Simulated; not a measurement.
# C4H6, a composed functional: a self-consistent calculation at fixed positions

Program: an electronic-structure code (development build), plane waves with its own PAW datasets. The cell is strained, with displaced atoms. It was generated, and needn't be a real material.

## Input

Lengths are in Å, energies in eV and positions fractional. Keys for the starting density, mixing and convergence are left out.

```yaml
crystal:
  lattice:
    - [3.592429, 3.241022, 0.003128]
    - [3.592327, -3.240909, -0.002882]
    - [0.784579, -0.003714, -4.015586]
  atoms:
    - { symbol: C, position: [0.047244, 0.08418, 0.930243] }
    - { symbol: C, position: [0.913432, 0.93482, 0.081084] }
    - { symbol: C, position: [0.255601, 0.289491, 0.718374] }
    - { symbol: C, position: [0.722351, 0.732452, 0.284818] }
    - { symbol: H, position: [0.270737, 0.282095, 0.458582] }
    - { symbol: H, position: [0.737787, 0.718574, 0.565267] }
    - { symbol: H, position: [0.494845, 0.197257, 0.783259] }
    - { symbol: H, position: [0.758867, 0.538607, 0.210663] }
    - { symbol: H, position: [0.511835, 0.806696, 0.223688] }
    - { symbol: H, position: [0.236927, 0.500008, 0.782854] }
kpoints:
  mp_grid: { grid: [4, 4, 5], shift: [0.0, 0.5, 0.5] }
magnetization:
  spin_polarized: false
scf:
  occupations: { method: fermi_dirac }
  lower_state_search: "off"
hamiltonian:
  pseudopotentials: { kind: paw }
  xc: { exchange: r2scan, correlation: pbesol }
basis:
  ecutwfc: 500
```

## Result

- Free energy: -1104.9424 eV per cell, -110.4942 eV per atom (its zero depends on the PAW datasets)
- Energy extrapolated to zero smearing: -1104.9424 eV per cell
- Valence electrons: 22
- k-points at the start of the run: 40
- Spin: not polarised

Electrons near each atom are the smooth valence density's integral over a sphere (radii in Å: C 1.06, H 0.66). The spheres may overlap, only waves up to 11 Å⁻¹ are summed, and the values aren't ionic charges.

| Atom | Electrons |
|---|---|
| C 1 | 4.85 |
| C 2 | 4.95 |
| C 3 | 4.44 |
| C 4 | 4.66 |
| H 5 | 0.91 |
| H 6 | 0.80 |
| H 7 | 0.72 |
| H 8 | 0.98 |
| H 9 | 0.87 |
| H 10 | 0.89 |

Long-wave Fourier components of the smooth valence density, as its integral over the cell times exp(-iG·r), in electrons:

| h k l | d, Å | Re | Im |
|---|---|---|---|
| 1 0 0 | 4.773 | 3.54 | 0.74 |
| 0 1 0 | 4.771 | 3.27 | -0.08 |
| 0 0 1 | 4.016 | 3.19 | -0.09 |
| 1 1 0 | 3.526 | -3.84 | 0.30 |
| 0 1 1 | 3.292 | 11.4 | -0.91 |
| 1 0 1 | 3.288 | 11.2 | 0.83 |
| 1 -1 0 | 3.241 | 11.1 | 1.60 |
| 1 1 1 | 2.944 | 2.60 | 0.21 |
| 1 0 -1 | 2.895 | -2.40 | 0.17 |
| 0 1 -1 | 2.891 | -2.31 | 0.26 |
| 1 -1 -1 | 2.524 | 1.79 | 0.74 |
| 1 -1 1 | 2.520 | 1.17 | 0.20 |
| 1 1 -1 | 2.429 | 5.75 | 0.00 |
| 2 0 0 | 2.386 | -2.01 | 0.12 |

This state isn't known to be the ground state.
